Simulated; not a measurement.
# RhRu2, PBE: a self-consistent calculation at fixed positions

Program: an electronic-structure code (development build), plane waves with its own PAW datasets. The cell is a known structure type with other elements put in, then strained and with its atoms displaced. It was generated, and needn't be a real material.

## Input

Lengths are in Å, energies in eV and positions fractional. Keys for the starting density, mixing and convergence are left out.

```yaml
crystal:
  lattice:
    - [3.881067, 0.13785, 0.099037]
    - [0.13785, 3.845554, -0.021003]
    - [0.065242, -0.013836, 2.500226]
  atoms:
    - { symbol: Rh, position: [0.009649, 0.991103, 0.006261] }
    - { symbol: Ru, position: [0.000633, 0.499719, 0.52216] }
    - { symbol: Ru, position: [0.505924, 0.019686, 0.516715] }
kpoints:
  mp_grid: { grid: [5, 5, 7], shift: [0.0, 0.0, 0.5] }
magnetization:
  spin_polarized: false
scf:
  occupations: { method: fermi_dirac }
  lower_state_search: "off"
hamiltonian:
  pseudopotentials: { kind: paw }
  xc: pbe
basis:
  ecutwfc: 420
```

## Result

- Free energy: -18153.0411 eV per cell, -6051.0137 eV per atom (its zero depends on the PAW datasets)
- Energy extrapolated to zero smearing: -18152.9842 eV per cell
- Valence electrons: 49
- k-points at the start of the run: 88
- Spin: not polarised

Electrons near each atom are the smooth valence density's integral over a sphere (radii in Å: Rh 1.40, Ru 1.40). The spheres may overlap, only waves up to 11 Å⁻¹ are summed, and the values aren't ionic charges.

| Atom | Electrons |
|---|---|
| Rh 1 | 18.23 |
| Ru 2 | 16.23 |
| Ru 3 | 16.18 |

Long-wave Fourier components of the smooth valence density, as its integral over the cell times exp(-iG·r), in electrons:

| h k l | d, Å | Re | Im |
|---|---|---|---|
| 1 0 0 | 3.870 | 12.6 | -0.38 |
| 0 1 0 | 3.838 | 12.5 | -0.75 |
| 1 1 0 | 2.828 | -7.99 | 1.44 |
| 1 -1 0 | 2.632 | -7.47 | -1.79 |
| 0 0 1 | 2.498 | -6.82 | 1.59 |
| 1 0 1 | 2.150 | 7.34 | -0.72 |
| 0 1 -1 | 2.107 | 7.08 | 1.69 |
| 0 1 1 | 2.080 | 7.15 | 0.70 |
| 1 0 -1 | 2.050 | 6.94 | -0.56 |
| 2 0 0 | 1.935 | 17.2 | -1.22 |
| 0 2 0 | 1.919 | 16.8 | -0.60 |
| 1 1 1 | 1.899 | 16.4 | -2.40 |
| 1 -1 1 | 1.854 | 15.8 | -1.73 |
| 1 1 -1 | 1.847 | 15.8 | 0.60 |

This state isn't known to be the ground state.
